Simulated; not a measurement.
# IrAs3, HSE06: a self-consistent calculation at fixed positions

Program: an electronic-structure code (development build), plane waves with its own PAW datasets. The cell is a crystal's, with a point defect. It was generated, and needn't be a real material.

## Input

Lengths are in Å, energies in eV and positions fractional. Keys for the starting density, mixing and convergence are left out.

```yaml
crystal:
  lattice:
    - [-3.441797, 0.001026, -0.004107]
    - [0.001257, -4.220808, 0.011279]
    - [1.727098, -0.014402, 5.186979]
  atoms:
    - { symbol: Ir, position: [0.114259, 0.91037, 0.198717], spin: 1.0 }
    - { symbol: As, position: [0.598556, 0.591011, 0.187214], spin: 0.0 }
    - { symbol: As, position: [0.903469, 0.096906, 0.809277], spin: 0.0 }
    - { symbol: As, position: [0.410804, 0.43227, 0.803635], spin: 0.0 }
kpoints:
  mp_grid: { grid: [3, 3, 2], shift: [0, 0, 0] }
magnetization:
  spin_polarized: true
scf:
  occupations: { method: fermi_dirac }
hamiltonian:
  pseudopotentials: { kind: paw }
  xc: hse06
basis:
  ecutwfc: 420
```

## Result

The hybrid ran on the mesh above. Its free energy and density were then corrected to a 6×4×4 mesh, by adding the change that a PBE run showed between the two meshes.

- Free energy: -26504.9760 eV per cell, -6626.2440 eV per atom (its zero depends on the PAW datasets)
- Valence electrons: 62
- k-points at the start of the run: 10
- Spin: collinear, with every site's spin moment under 0.01 μB

Electrons near each atom are the smooth valence density's integral over a sphere (radii in Å: Ir 1.40, As 1.40). The spheres may overlap, only waves up to 11 Å⁻¹ are summed, and the values aren't ionic charges.

| Atom | Electrons |
|---|---|
| Ir 1 | 16.62 |
| As 2 | 15.12 |
| As 3 | 14.84 |
| As 4 | 14.76 |

Long-wave Fourier components of the smooth valence density, as its integral over the cell times exp(-iG·r), in electrons:

| h k l | d, Å | Re | Im |
|---|---|---|---|
| 0 0 1 | 5.185 | 18.3 | -1.09 |
| 0 1 0 | 4.221 | -0.34 | 1.64 |
| 0 1 1 | 3.282 | 20.1 | -0.94 |
| 1 0 -1 | 3.269 | 0.89 | 0.49 |
| 0 1 -1 | 3.265 | -21.0 | 1.85 |
| 1 0 0 | 3.264 | -0.71 | -0.51 |
| 0 0 2 | 2.592 | -26.7 | 0.04 |
| 1 -1 -1 | 2.587 | 25.6 | -0.20 |
| 1 1 0 | 2.583 | 25.8 | -2.01 |
| 1 1 -1 | 2.582 | 25.0 | -3.27 |
| 1 -1 0 | 2.581 | 23.6 | 1.12 |
| 1 0 -2 | 2.442 | 0.85 | -0.97 |
| 1 0 1 | 2.436 | -1.13 | 0.99 |
| 0 1 2 | 2.214 | 11.6 | 0.94 |

This state isn't known to be the ground state.
